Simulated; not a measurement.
# PdH3Eu, r2SCAN +U: a self-consistent calculation at fixed positions

Program: an electronic-structure code (development build), plane waves with its own PAW datasets. The cell is strained, with displaced atoms. It was generated, and needn't be a real material.

## Input

Lengths are in Å, energies in eV and positions fractional. Keys for the starting density, mixing and convergence are left out.

```yaml
crystal:
  lattice:
    - [3.736352, -0.00094, -0.029438]
    - [-0.00094, 3.865262, 0.017992]
    - [-0.029438, 0.017992, 3.884049]
  atoms:
    - { symbol: Pd, position: [0.066447, 0.995248, 0.020817], spin: 1.0 }
    - { symbol: H, position: [0.467885, 0.986577, 0.968376], spin: 0.0 }
    - { symbol: H, position: [0.96879, 0.504972, 0.938259], spin: 0.0 }
    - { symbol: H, position: [0.97603, 0.047488, 0.540495], spin: 0.0 }
    - { symbol: Eu, position: [0.532398, 0.506103, 0.532443], spin: -7.0 }
kpoints:
  mp_grid: { grid: [5, 5, 5], shift: [0.5, 0.5, 0.5] }
magnetization:
  spin_polarized: true
scf:
  occupations: { method: gaussian, width: 0.0892 }
hamiltonian:
  pseudopotentials: { kind: paw }
  xc: r2scan
  hubbard:
    projectors: all-electron-ortho-atomic
    sites:
      - { species: Eu, l: f, u_eff: 6.04 }
      - { species: Pd, l: d, u_eff: 1.94 }
basis:
  ecutwfc: 500
```

## Result

- Free energy: -15815.0709 eV per cell, -3163.0142 eV per atom (its zero depends on the PAW datasets)
- Energy extrapolated to zero smearing: -15815.0686 eV per cell
- Valence electrons: 38
- k-points at the start of the run: 63
- Spin: collinear
- Total spin moment of the cell: about -7.2 μB

Electrons near each atom are the smooth valence density's integral over a sphere (radii in Å: Pd 1.40, H 0.66, Eu 1.40). The spheres may overlap, only waves up to 11 Å⁻¹ are summed, and the values aren't ionic charges. The spin moments are the program's own, from other spheres that don't overlap.

| Atom | Electrons | Spin moment, μB |
|---|---|---|
| Pd 1 | 17.60 | -0.02 |
| H 2 | 0.75 | 0.00 |
| H 3 | 0.64 | 0.01 |
| H 4 | 0.63 | 0.01 |
| Eu 5 | 14.88 | -6.66 |

Long-wave Fourier components of the smooth valence density, as its integral over the cell times exp(-iG·r), in electrons:

| h k l | d, Å | Re | Im |
|---|---|---|---|
| 0 0 1 | 3.884 | 2.88 | 1.27 |
| 0 1 0 | 3.865 | 2.76 | 0.72 |
| 1 0 0 | 3.736 | 1.85 | -3.08 |
| 0 1 1 | 2.752 | 19.0 | -2.97 |
| 0 1 -1 | 2.727 | 18.9 | 3.44 |
| 1 0 -1 | 2.713 | 18.6 | -3.46 |
| 1 -1 0 | 2.687 | 17.6 | -6.03 |
| 1 1 0 | 2.686 | 17.8 | -6.55 |
| 1 0 1 | 2.672 | 16.4 | -8.84 |
| 1 -1 -1 | 2.228 | -0.44 | -3.20 |
| 1 1 -1 | 2.214 | -0.40 | -1.90 |
| 1 1 1 | 2.204 | -0.40 | -1.47 |
| 1 -1 1 | 2.192 | -0.91 | -2.63 |
| 0 0 2 | 1.942 | 13.1 | -3.84 |

This state isn't known to be the ground state.
